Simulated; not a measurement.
# C6Sc2Al6, a composed functional: a self-consistent calculation at fixed positions

Program: an electronic-structure code (development build), plane waves with its own PAW datasets. The cell is strained, with displaced atoms. It was generated, and needn't be a real material.

## Input

Lengths are in Å, energies in eV and positions fractional. Keys for the starting density, mixing and convergence are left out.

```yaml
crystal:
  lattice:
    - [3.33457, 0.002656, 0.018933]
    - [-1.664985, 2.957515, -0.016573]
    - [0.09467, -0.041033, 17.044295]
  atoms:
    - { symbol: C, position: [0.331989, 0.68398, 0.245502] }
    - { symbol: C, position: [0.76154, 0.391009, 0.74672] }
    - { symbol: C, position: [0.280227, 0.625982, 0.585362] }
    - { symbol: C, position: [0.678902, 0.318149, 0.07284] }
    - { symbol: C, position: [0.369918, 0.731002, 0.912755] }
    - { symbol: C, position: [0.676524, 0.358378, 0.409958] }
    - { symbol: Sc, position: [0.092935, 0.051166, 0.008567] }
    - { symbol: Sc, position: [0.014555, 0.008849, 0.490335] }
    - { symbol: Al, position: [0.358986, 0.745234, 0.126943] }
    - { symbol: Al, position: [0.715798, 0.422045, 0.630853] }
    - { symbol: Al, position: [0.351979, 0.686883, 0.367193] }
    - { symbol: Al, position: [0.632511, 0.327248, 0.878218] }
    - { symbol: Al, position: [0.288666, 0.669148, 0.747439] }
    - { symbol: Al, position: [0.663586, 0.305329, 0.233539] }
kpoints:
  mp_grid: { grid: [6, 6, 1], shift: [0.0, 0.0, 0.0] }
magnetization:
  spin_polarized: false
scf:
  occupations: { method: fermi_dirac }
  lower_state_search: "off"
hamiltonian:
  pseudopotentials: { kind: paw }
  xc: { exchange: r2scan, correlation: pbe }
basis:
  ecutwfc: 500
```

## Result

- Free energy: -9036.4383 eV per cell, -645.4599 eV per atom (its zero depends on the PAW datasets)
- Energy extrapolated to zero smearing: -9036.4247 eV per cell
- Valence electrons: 64
- k-points at the start of the run: 20
- Spin: not polarised

Electrons near each atom are the smooth valence density's integral over a sphere (radii in Å: C 1.06, Sc 1.40, Al 1.40). The spheres may overlap, only waves up to 11 Å⁻¹ are summed, and the values aren't ionic charges.

| Atom | Electrons |
|---|---|
| C 1 | 4.15 |
| C 2 | 4.23 |
| C 3 | 3.88 |
| C 4 | 3.98 |
| C 5 | 3.91 |
| C 6 | 3.92 |
| Sc 7 | 9.98 |
| Sc 8 | 9.63 |
| Al 9 | 2.84 |
| Al 10 | 2.96 |
| Al 11 | 2.70 |
| Al 12 | 2.74 |
| Al 13 | 3.31 |
| Al 14 | 2.94 |

Long-wave Fourier components of the smooth valence density, as its integral over the cell times exp(-iG·r), in electrons:

| h k l | d, Å | Re | Im |
|---|---|---|---|
| 0 0 1 | 17.043 | 0.65 | -1.04 |
| 0 0 2 | 8.522 | 14.7 | -0.33 |
| 0 0 3 | 5.681 | 0.90 | -2.89 |
| 0 0 4 | 4.261 | 13.1 | 0.89 |
| 0 0 5 | 3.409 | 1.07 | -4.24 |
| 0 1 0 | 2.959 | 3.25 | -1.32 |
| 0 1 -1 | 2.918 | 1.88 | 0.36 |
| 0 1 1 | 2.913 | 1.50 | -3.26 |
| 1 0 0 | 2.907 | 4.78 | -3.38 |
| 1 -1 0 | 2.903 | 1.86 | -2.06 |
| 1 0 1 | 2.869 | -3.17 | -1.21 |
| 1 -1 1 | 2.868 | -0.93 | -2.33 |
| 1 0 -1 | 2.862 | -1.41 | -3.34 |
| 1 -1 -1 | 2.856 | -1.07 | -0.22 |

This state isn't known to be the ground state.
